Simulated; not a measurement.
# K2MnSe2O6, a composed functional: a self-consistent calculation at fixed positions

Program: an electronic-structure code (development build), plane waves with its own PAW datasets. The cell matches entry 2001032 of the Crystallography Open Database, at 0.993 times its volume per atom.

## Input

Lengths are in Å, energies in eV and positions fractional. Keys for the starting density, mixing and convergence are left out.

```yaml
crystal:
  lattice:
    - [2.80085041, 1.61707086, 6.20759236]
    - [-2.80085041, 1.61707086, 6.20759236]
    - [0.0, -3.23414172, 6.20759236]
  atoms:
    - { symbol: K, position: [0.19504, 0.19504, 0.19504] }
    - { symbol: K, position: [0.80496, 0.80496, 0.80496] }
    - { symbol: Mn, position: [0.0, 0.0, 0.0] }
    - { symbol: Se, position: [0.62803, 0.62803, 0.62803] }
    - { symbol: Se, position: [0.37197, 0.37197, 0.37197] }
    - { symbol: O, position: [0.74849, 0.27419, 0.74849] }
    - { symbol: O, position: [0.74849, 0.74849, 0.27419] }
    - { symbol: O, position: [0.27419, 0.74849, 0.74849] }
    - { symbol: O, position: [0.25151, 0.72581, 0.25151] }
    - { symbol: O, position: [0.72581, 0.25151, 0.25151] }
    - { symbol: O, position: [0.25151, 0.25151, 0.72581] }
kpoints:
  mp_grid: { grid: [4, 4, 4], shift: [0.0, 0.0, 0.0] }
magnetization:
  spin_polarized: false
scf:
  occupations: { method: fermi_dirac, width: 0.0648 }
  lower_state_search: "off"
hamiltonian:
  pseudopotentials: { kind: paw }
  xc: { exchange: rpbe, correlation: lyp }
basis:
  ecutwfc: 420
```

## Result

- Free energy: -21357.4721 eV per cell, -1941.5884 eV per atom (its zero depends on the PAW datasets)
- Energy extrapolated to zero smearing: -21357.3973 eV per cell
- Valence electrons: 101
- k-points at the start of the run: 13
- Spin: not polarised

Electrons near each atom are the smooth valence density's integral over a sphere (radii in Å: K 1.40, Mn 1.40, Se 1.40, O 0.95). The spheres may overlap, only waves up to 11 Å⁻¹ are summed, and the values aren't ionic charges.

| Atom | Electrons |
|---|---|
| K 1 | 7.86 |
| K 2 | 7.86 |
| Mn 3 | 14.18 |
| Se 4 | 16.99 |
| Se 5 | 16.99 |
| O 6 | 5.77 |
| O 7 | 5.77 |
| O 8 | 5.77 |
| O 9 | 5.77 |
| O 10 | 5.77 |
| O 11 | 5.77 |

Long-wave Fourier components of the smooth valence density, as its integral over the cell times exp(-iG·r), in electrons:

| h k l | d, Å | Re | Im |
|---|---|---|---|
| 1 1 1 | 6.208 | 26.1 | 0.00 |
| 0 1 0 | 4.694 | -2.80 | 0.00 |
| 1 0 0 | 4.694 | -2.80 | 0.00 |
| 0 0 1 | 4.694 | -2.80 | 0.00 |
| 0 1 1 | 4.302 | 11.5 | 0.00 |
| 1 1 0 | 4.302 | 11.5 | 0.00 |
| 1 0 1 | 4.302 | 11.5 | 0.00 |
| 1 2 1 | 3.359 | -19.2 | 0.00 |
| 2 1 1 | 3.359 | -19.2 | 0.00 |
| 1 1 2 | 3.359 | -19.2 | 0.00 |
| 2 2 2 | 3.104 | -8.28 | 0.00 |
| 1 2 2 | 2.954 | 37.0 | 0.00 |
| 2 2 1 | 2.954 | 37.0 | 0.00 |
| 2 1 2 | 2.954 | 37.0 | 0.00 |

This state isn't known to be the ground state.
